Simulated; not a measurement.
# Lu2, HSE06: a self-consistent calculation at fixed positions

Program: an electronic-structure code (development build), plane waves with its own PAW datasets. The cell is a known structure type with other elements put in, at an estimated volume. It was generated, and needn't be a real material.

## Input

Lengths are in Å, energies in eV and positions fractional. Keys for the starting density, mixing and convergence are left out.

```yaml
crystal:
  lattice:
    - [3.376106, 0.0, 0.0]
    - [-1.688053, 2.923795, 0.0]
    - [0.0, 0.0, 5.369272]
  atoms:
    - { symbol: Lu, position: [0.33333, 0.66667, 0.25] }
    - { symbol: Lu, position: [0.66666, 0.33333, 0.75] }
kpoints:
  mp_grid: { grid: [4, 4, 2], shift: [0, 0, 0] }
magnetization:
  spin_polarized: false
scf:
  occupations: { method: gaussian, width: 0.1375 }
hamiltonian:
  pseudopotentials: { kind: paw }
  xc: hse06
basis:
  ecutwfc: 420
```

## Result

The hybrid ran on the mesh above. Its free energy and density were then corrected to a 6×6×4 mesh, by adding the change that a PBE run showed between the two meshes.

- Free energy: -29464.1683 eV per cell, -14732.0841 eV per atom (its zero depends on the PAW datasets)
- Valence electrons: 50
- k-points at the start of the run: 8
- Spin: not polarised

Electrons near each atom are the smooth valence density's integral over a sphere (radii in Å: Lu 1.40). The spheres may overlap, only waves up to 11 Å⁻¹ are summed, and the values aren't ionic charges.

| Atom | Electrons |
|---|---|
| Lu 1 | 22.92 |
| Lu 2 | 22.92 |

Long-wave Fourier components of the smooth valence density, as its integral over the cell times exp(-iG·r), in electrons:

| h k l | d, Å | Re | Im |
|---|---|---|---|
| 0 1 0 | 2.924 | -16.9 | 0.00 |
| 1 0 0 | 2.924 | -16.9 | 0.00 |
| 1 -1 0 | 2.924 | -16.9 | 0.00 |
| 0 0 2 | 2.685 | -32.0 | 0.00 |
| 0 1 1 | 2.568 | 26.8 | 0.00 |
| 0 1 -1 | 2.568 | -26.8 | 0.00 |
| 1 0 1 | 2.568 | -26.8 | 0.00 |
| 1 0 -1 | 2.568 | 26.8 | 0.00 |
| 1 -1 1 | 2.568 | 26.8 | 0.00 |
| 1 -1 -1 | 2.568 | -26.8 | 0.00 |
| 0 1 2 | 1.978 | 12.5 | 0.00 |
| 0 1 -2 | 1.978 | 12.5 | 0.00 |
| 1 0 2 | 1.978 | 12.5 | 0.00 |
| 1 0 -2 | 1.978 | 12.5 | 0.00 |

This state isn't known to be the ground state.
